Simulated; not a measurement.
# PtBi2N2Nd2Pd2P2, a composed functional: a self-consistent calculation at fixed positions

Program: an electronic-structure code (development build), plane waves with its own PAW datasets. The cell is a stack of two films. It was generated, and needn't be a real material.

## Input

Lengths are in Å, energies in eV and positions fractional. Keys for the starting density, mixing and convergence are left out.

```yaml
crystal:
  lattice:
    - [7.828075, -0.09256, 0.146325]
    - [1.059772, -4.055851, 0.031386]
    - [0.144913, -0.025047, 7.748222]
  atoms:
    - { symbol: Pt, position: [0.563609, 0.800337, 0.199154] }
    - { symbol: Bi, position: [0.932976, 0.114744, 0.341184] }
    - { symbol: Bi, position: [0.216542, 0.4789, 0.052261] }
    - { symbol: "N", position: [0.303323, 0.926362, 0.241557] }
    - { symbol: "N", position: [0.821594, 0.653169, 0.144295] }
    - { symbol: Nd, position: [0.098009, 0.579015, 0.558997] }
    - { symbol: Nd, position: [0.518241, 0.386367, 0.812378] }
    - { symbol: Pd, position: [0.252847, 0.042543, 0.8474] }
    - { symbol: Pd, position: [0.779797, 0.727726, 0.755514] }
    - { symbol: P, position: [0.38398, 0.935016, 0.520778] }
    - { symbol: P, position: [0.839149, 0.244333, 0.618046] }
kpoints:
  mp_grid: { grid: [3, 5, 3], shift: [0.0, 0.5, 0.5] }
magnetization:
  spin_polarized: false
scf:
  occupations: { method: fermi_dirac }
  lower_state_search: "off"
hamiltonian:
  pseudopotentials: { kind: paw }
  xc: { exchange: { rpbe: 0.2, pbe: 0.8 }, correlation: lyp }
basis:
  ecutwfc: 420
```

## Result

- Free energy: -68151.7732 eV per cell, -6195.6157 eV per atom (its zero depends on the PAW datasets)
- Energy extrapolated to zero smearing: -68151.2254 eV per cell
- Valence electrons: 132
- k-points at the start of the run: 23
- Spin: not polarised

Electrons near each atom are the smooth valence density's integral over a sphere (radii in Å: Pt 1.40, Bi 1.40, N 1.02, Nd 1.40, Pd 1.40, P 1.39). The spheres may overlap, only waves up to 11 Å⁻¹ are summed, and the values aren't ionic charges.

| Atom | Electrons |
|---|---|
| Pt 1 | 17.05 |
| Bi 2 | 13.04 |
| Bi 3 | 12.95 |
| N 4 | 4.62 |
| N 5 | 4.52 |
| Nd 6 | 11.69 |
| Nd 7 | 11.66 |
| Pd 8 | 17.52 |
| Pd 9 | 17.46 |
| P 10 | 4.32 |
| P 11 | 5.14 |

Long-wave Fourier components of the smooth valence density, as its integral over the cell times exp(-iG·r), in electrons:

| h k l | d, Å | Re | Im |
|---|---|---|---|
| 0 0 1 | 7.744 | 9.80 | 9.89 |
| 1 0 0 | 7.547 | -0.04 | -6.43 |
| 1 0 1 | 5.501 | -16.1 | -11.5 |
| 1 0 -1 | 5.314 | -19.3 | -12.0 |
| 0 1 0 | 4.043 | 2.85 | 16.6 |
| 1 1 0 | 4.035 | -19.2 | -12.1 |
| 0 0 2 | 3.872 | -26.7 | 1.40 |
| 2 0 0 | 3.773 | -14.9 | 0.31 |
| 1 1 1 | 3.614 | -18.6 | -9.16 |
| 0 1 1 | 3.592 | 1.32 | -5.77 |
| 0 1 -1 | 3.576 | -7.95 | 9.13 |
| 1 1 -1 | 3.543 | -1.66 | 3.54 |
| 1 0 2 | 3.494 | 20.5 | -22.2 |
| 2 0 1 | 3.439 | -18.7 | -26.2 |

This state isn't known to be the ground state.
